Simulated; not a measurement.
# Co, PBE: a self-consistent calculation at fixed positions

Program: an electronic-structure code (development build), plane waves with its own PAW datasets. The system is an isolated atom, molecule or cluster in a periodic box.

## Input

Lengths are in Å, energies in eV and positions fractional. Keys for the starting density, mixing and convergence are left out.

```yaml
crystal:
  lattice:
    - [11.366272, 0.0, 0.0]
    - [0.0, 9.426714, 0.0]
    - [0.0, 0.0, 8.710157]
  atoms:
    - { symbol: Co, position: [0.863864, 0.807863, 0.346466] }
kpoints:
  mp_grid: { grid: [1, 1, 1], shift: [0.0, 0.0, 0.0] }
magnetization:
  spin_polarized: false
scf:
  occupations: { method: fermi_dirac }
  lower_state_search: "off"
hamiltonian:
  pseudopotentials: { kind: paw }
  xc: pbe
basis:
  ecutwfc: 420
```

## Result

- Free energy: -5119.7312 eV per cell, -5119.7312 eV per atom (its zero depends on the PAW datasets)
- Energy extrapolated to zero smearing: -5119.4052 eV per cell
- Valence electrons: 17
- k-points at the start of the run: 1
- Spin: not polarised

Electrons near each atom are the smooth valence density's integral over a sphere (radii in Å: Co 1.39). The spheres may overlap, only waves up to 11 Å⁻¹ are summed, and the values aren't ionic charges.

| Atom | Electrons |
|---|---|
| Co 1 | 15.76 |

Long-wave Fourier components of the smooth valence density, as its integral over the cell times exp(-iG·r), in electrons:

| h k l | d, Å | Re | Im |
|---|---|---|---|
| 1 0 0 | 11.366 | 10.8 | 12.5 |
| 0 1 0 | 9.427 | 5.81 | 15.3 |
| 0 0 1 | 8.710 | -9.25 | -13.3 |
| 1 1 0 | 7.256 | -7.52 | 14.0 |
| 1 -1 0 | 7.256 | 14.9 | -5.49 |
| 1 0 1 | 6.914 | 3.91 | -15.3 |
| 1 0 -1 | 6.914 | -15.7 | 1.73 |
| 0 1 1 | 6.397 | 8.85 | -12.9 |
| 0 1 -1 | 6.397 | -15.2 | -3.76 |
| 2 0 0 | 5.683 | -2.14 | 15.2 |
| 1 1 1 | 5.575 | 15.2 | -1.74 |
| 1 1 -1 | 5.575 | -6.97 | -13.6 |
| 1 -1 1 | 5.575 | -12.5 | -8.80 |
| 1 -1 -1 | 5.575 | -3.85 | 14.8 |

This state isn't known to be the ground state.
